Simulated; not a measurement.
# I3CsGe, HSE06: a self-consistent calculation at fixed positions

Program: an electronic-structure code (development build), plane waves with its own PAW datasets. The cell matches entry 4123710 of the Crystallography Open Database, at 1.021 times its volume per atom.

## Input

Lengths are in Å, energies in eV and positions fractional. Keys for the starting density, mixing and convergence are left out.

```yaml
crystal:
  lattice:
    - [4.20862891, 2.42984849, 3.5615891]
    - [-4.20862891, 2.42984849, 3.5615891]
    - [0.0, -4.85970705, 3.5615891]
  atoms:
    - { symbol: I, position: [0.50693, 0.99874, 0.50693] }
    - { symbol: I, position: [0.50693, 0.50693, 0.99874] }
    - { symbol: I, position: [0.99874, 0.50693, 0.50693] }
    - { symbol: Cs, position: [0.01, 0.01, 0.01] }
    - { symbol: Ge, position: [0.53943, 0.53943, 0.53943] }
kpoints:
  mp_grid: { grid: [1, 1, 1], shift: [0, 0, 0] }
magnetization:
  spin_polarized: false
scf:
  occupations: { method: fermi_dirac }
hamiltonian:
  pseudopotentials: { kind: paw }
  xc: hse06
basis:
  ecutwfc: 420
```

## Result

The hybrid ran on the mesh above. Its free energy and density were then corrected to a 3×3×3 mesh, by adding the change that a PBE run showed between the two meshes.

- Free energy: -32529.0283 eV per cell, -6505.8057 eV per atom (its zero depends on the PAW datasets)
- Valence electrons: 74
- k-points at the start of the run: 1
- Spin: not polarised

Electrons near each atom are the smooth valence density's integral over a sphere (radii in Å: I 1.40, Cs 1.40, Ge 1.40). The spheres may overlap, only waves up to 11 Å⁻¹ are summed, and the values aren't ionic charges.

| Atom | Electrons |
|---|---|
| I 1 | 15.10 |
| I 2 | 15.10 |
| I 3 | 15.10 |
| Cs 4 | 6.65 |
| Ge 5 | 12.52 |

Long-wave Fourier components of the smooth valence density, as its integral over the cell times exp(-iG·r), in electrons:

| h k l | d, Å | Re | Im |
|---|---|---|---|
| 0 0 1 | 6.022 | -20.2 | 4.01 |
| 0 1 0 | 6.022 | -20.2 | 4.01 |
| 1 0 0 | 6.022 | -20.2 | 4.01 |
| 0 1 1 | 4.309 | 1.84 | -6.18 |
| 1 0 1 | 4.309 | 1.84 | -6.18 |
| 1 1 0 | 4.309 | 1.84 | -6.18 |
| 1 0 -1 | 4.209 | 3.21 | 0.00 |
| 1 -1 0 | 4.209 | 3.21 | 0.00 |
| 0 1 -1 | 4.209 | 3.21 | 0.00 |
| 1 1 1 | 3.562 | 30.8 | 3.56 |
| 1 -1 1 | 3.450 | 27.7 | 1.39 |
| 1 -1 -1 | 3.450 | 27.7 | -1.39 |
| 1 1 -1 | 3.450 | 27.7 | 1.39 |
| 0 0 2 | 3.011 | 41.8 | -6.48 |

This state isn't known to be the ground state.
